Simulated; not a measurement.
# La3Mg3Tl2, r2SCAN: a self-consistent calculation at fixed positions

Program: an electronic-structure code (development build), plane waves with its own PAW datasets. The cell is a crystal's, with a point defect. It was generated, and needn't be a real material.

## Input

Lengths are in Å, energies in eV and positions fractional. Keys for the starting density, mixing and convergence are left out.

```yaml
crystal:
  lattice:
    - [7.987658, -0.204221, -0.166571]
    - [-4.170689, 6.796638, 0.223994]
    - [-0.101874, 0.09937, 4.898654]
  atoms:
    - { symbol: La, position: [0.428423, 0.986826, 0.000957] }
    - { symbol: La, position: [0.566672, 0.551026, 0.009885] }
    - { symbol: La, position: [0.013644, 0.422545, 0.019814] }
    - { symbol: Mg, position: [0.727371, 0.967412, 0.431229] }
    - { symbol: Mg, position: [0.247633, 0.255629, 0.504052] }
    - { symbol: Mg, position: [0.001235, 0.745864, 0.530852] }
    - { symbol: Tl, position: [0.640759, 0.303254, 0.550805] }
    - { symbol: Tl, position: [0.34367, 0.684343, 0.530452] }
kpoints:
  mp_grid: { grid: [3, 3, 4], shift: [0.5, 0.0, 0.5] }
magnetization:
  spin_polarized: false
scf:
  occupations: { method: fermi_dirac }
  lower_state_search: "off"
hamiltonian:
  pseudopotentials: { kind: paw }
  xc: r2scan
basis:
  ecutwfc: 500
```

## Result

- Free energy: -47491.6490 eV per cell, -5936.4561 eV per atom (its zero depends on the PAW datasets)
- Energy extrapolated to zero smearing: -47491.5217 eV per cell
- Valence electrons: 89
- k-points at the start of the run: 18
- Spin: not polarised

Electrons near each atom are the smooth valence density's integral over a sphere (radii in Å: La 1.40, Mg 1.40, Tl 1.40). The spheres may overlap, only waves up to 11 Å⁻¹ are summed, and the values aren't ionic charges.

| Atom | Electrons |
|---|---|
| La 1 | 8.20 |
| La 2 | 8.13 |
| La 3 | 8.12 |
| Mg 4 | 8.88 |
| Mg 5 | 8.82 |
| Mg 6 | 8.78 |
| Tl 7 | 11.48 |
| Tl 8 | 11.54 |

Long-wave Fourier components of the smooth valence density, as its integral over the cell times exp(-iG·r), in electrons:

| h k l | d, Å | Re | Im |
|---|---|---|---|
| 1 -1 0 | 7.007 | -9.65 | 1.09 |
| 1 0 0 | 6.701 | -12.6 | -1.80 |
| 0 1 0 | 6.684 | -7.12 | 0.93 |
| 0 0 1 | 4.893 | -22.6 | 2.01 |
| 1 -1 -1 | 4.121 | -9.77 | 2.74 |
| 0 1 1 | 4.025 | -4.82 | -5.72 |
| 2 -1 0 | 3.987 | 4.68 | -4.81 |
| 1 0 -1 | 3.978 | -4.22 | 2.02 |
| 1 -2 0 | 3.977 | 2.82 | 7.60 |
| 1 0 1 | 3.926 | 1.47 | -0.15 |
| 1 -1 1 | 3.910 | 2.76 | -1.67 |
| 0 1 -1 | 3.875 | -5.09 | 2.25 |
| 1 1 0 | 3.808 | 0.46 | 8.13 |
| 2 -2 0 | 3.503 | -3.93 | -0.09 |

This state isn't known to be the ground state.
